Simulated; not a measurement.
# Lu7As2Pd2, PBE: a self-consistent calculation at fixed positions

Program: an electronic-structure code (development build), plane waves with its own PAW datasets. The cell is a known structure type with other elements put in, at an estimated volume. It was generated, and needn't be a real material.

## Input

Lengths are in Å, energies in eV and positions fractional. Keys for the starting density, mixing and convergence are left out.

```yaml
crystal:
  lattice:
    - [-1.879563, 7.350624, 4.572146]
    - [3.759126, 0.0, 0.0]
    - [1.879563, 7.350624, -4.572146]
  atoms:
    - { symbol: Lu, position: [0.0008, 0.0008, 0.9992] }
    - { symbol: As, position: [0.2673, 0.7673, 0.7327] }
    - { symbol: Lu, position: [0.9094, 0.2657, 0.378] }
    - { symbol: Lu, position: [0.622, 0.2657, 0.0906] }
    - { symbol: Pd, position: [0.696, 0.9325, 0.831] }
    - { symbol: Pd, position: [0.169, 0.9325, 0.304] }
    - { symbol: Lu, position: [0.3102, 0.6267, 0.0568] }
    - { symbol: Lu, position: [0.9432, 0.6267, 0.6898] }
    - { symbol: Lu, position: [0.2868, 0.4172, 0.4524] }
    - { symbol: Lu, position: [0.5476, 0.4172, 0.7132] }
    - { symbol: As, position: [0.6611, 0.6611, 0.3389] }
kpoints:
  mp_grid: { grid: [3, 5, 3], shift: [0.0, 0.5, 0.0] }
magnetization:
  spin_polarized: false
scf:
  occupations: { method: gaussian, width: 0.0404 }
  lower_state_search: "off"
hamiltonian:
  pseudopotentials: { kind: paw }
  xc: pbe
basis:
  ecutwfc: 420
```

## Result

- Free energy: -126793.2017 eV per cell, -11526.6547 eV per atom (its zero depends on the PAW datasets)
- Energy extrapolated to zero smearing: -126793.1987 eV per cell
- Valence electrons: 241
- k-points at the start of the run: 16
- Spin: not polarised

Electrons near each atom are the smooth valence density's integral over a sphere (radii in Å: Lu 1.40, As 1.40, Pd 1.40). The spheres may overlap, only waves up to 11 Å⁻¹ are summed, and the values aren't ionic charges.

| Atom | Electrons |
|---|---|
| Lu 1 | 22.77 |
| As 2 | 14.17 |
| Lu 3 | 22.90 |
| Lu 4 | 22.90 |
| Pd 5 | 17.58 |
| Pd 6 | 17.58 |
| Lu 7 | 23.00 |
| Lu 8 | 23.00 |
| Lu 9 | 22.93 |
| Lu 10 | 22.93 |
| As 11 | 14.18 |

Long-wave Fourier components of the smooth valence density, as its integral over the cell times exp(-iG·r), in electrons:

| h k l | d, Å | Re | Im |
|---|---|---|---|
| 0 0 1 | 7.765 | 5.41 | 1.59 |
| 1 0 0 | 7.765 | 5.41 | -1.59 |
| 1 0 1 | 7.351 | -26.8 | 0.00 |
| 1 0 -1 | 4.572 | 2.05 | 15.9 |
| 1 0 2 | 4.319 | 2.48 | -1.72 |
| 2 0 1 | 4.319 | 2.48 | 1.72 |
| 0 0 2 | 3.882 | -6.85 | 6.47 |
| 2 0 0 | 3.882 | -6.85 | -6.47 |
| 2 0 2 | 3.675 | -8.39 | 0.00 |
| 0 1 1 | 3.642 | 8.14 | 0.00 |
| 1 -1 0 | 3.642 | 8.14 | 0.00 |
| 0 1 0 | 3.477 | -24.4 | 2.08 |
| 1 -1 -1 | 3.477 | -24.4 | 2.08 |
| 0 1 2 | 3.143 | 10.9 | -1.75 |

This state isn't known to be the ground state.
